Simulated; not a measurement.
# CsCl3Au, r2SCAN: a self-consistent calculation at fixed positions

Program: an electronic-structure code (development build), plane waves with its own PAW datasets. The cell is strained, with displaced atoms. It was generated, and needn't be a real material.

## Input

Lengths are in Å, energies in eV and positions fractional. Keys for the starting density, mixing and convergence are left out.

```yaml
crystal:
  lattice:
    - [4.749224, 0.076137, -0.030623]
    - [0.076137, 4.921608, 0.083369]
    - [-0.030623, 0.083369, 4.742854]
  atoms:
    - { symbol: Cs, position: [0.492337, 0.498178, 0.489645] }
    - { symbol: Cl, position: [0.484515, 0.007281, 0.987219] }
    - { symbol: Cl, position: [0.99751, 0.492469, 0.999011] }
    - { symbol: Cl, position: [0.999779, 0.005257, 0.494628] }
    - { symbol: Au, position: [0.003321, 0.989594, 0.999371] }
kpoints:
  mp_grid: { grid: [4, 4, 4], shift: [0.5, 0.0, 0.5] }
magnetization:
  spin_polarized: false
scf:
  occupations: { method: fermi_dirac }
  lower_state_search: "off"
hamiltonian:
  pseudopotentials: { kind: paw }
  xc: r2scan
basis:
  ecutwfc: 500
```

## Result

- Free energy: -22105.0315 eV per cell, -4421.0063 eV per atom (its zero depends on the PAW datasets)
- Energy extrapolated to zero smearing: -22105.0172 eV per cell
- Valence electrons: 49
- k-points at the start of the run: 32
- Spin: not polarised

Electrons near each atom are the smooth valence density's integral over a sphere (radii in Å: Cs 1.40, Cl 1.28, Au 1.40). The spheres may overlap, only waves up to 11 Å⁻¹ are summed, and the values aren't ionic charges.

| Atom | Electrons |
|---|---|
| Cs 1 | 6.73 |
| Cl 2 | 6.40 |
| Cl 3 | 6.35 |
| Cl 4 | 6.40 |
| Au 5 | 18.10 |

Long-wave Fourier components of the smooth valence density, as the integral over the cell of the density times exp(-iG·r), in electrons:

| h k l | d, Å | Re | Im |
|---|---|---|---|
| 0 1 0 | 4.918 | 15.1 | 0.27 |
| 1 0 0 | 4.747 | 15.1 | -1.01 |
| 0 0 1 | 4.740 | 15.1 | -0.02 |
| 0 1 1 | 3.474 | 12.6 | 1.12 |
| 1 1 0 | 3.471 | 12.6 | 0.20 |
| 1 0 -1 | 3.378 | 12.4 | -0.28 |
| 1 -1 0 | 3.362 | 12.3 | -1.28 |
| 0 1 -1 | 3.355 | 12.2 | 0.19 |
| 1 0 1 | 3.332 | 12.3 | -0.57 |
| 1 1 1 | 2.820 | -1.11 | -0.44 |
| 1 -1 -1 | 2.787 | -1.05 | -1.00 |
| 1 1 -1 | 2.781 | -0.99 | 0.57 |
| 1 -1 1 | 2.700 | -0.59 | -1.89 |
| 0 2 0 | 2.459 | 18.6 | 1.15 |

This state isn't known to be the ground state.
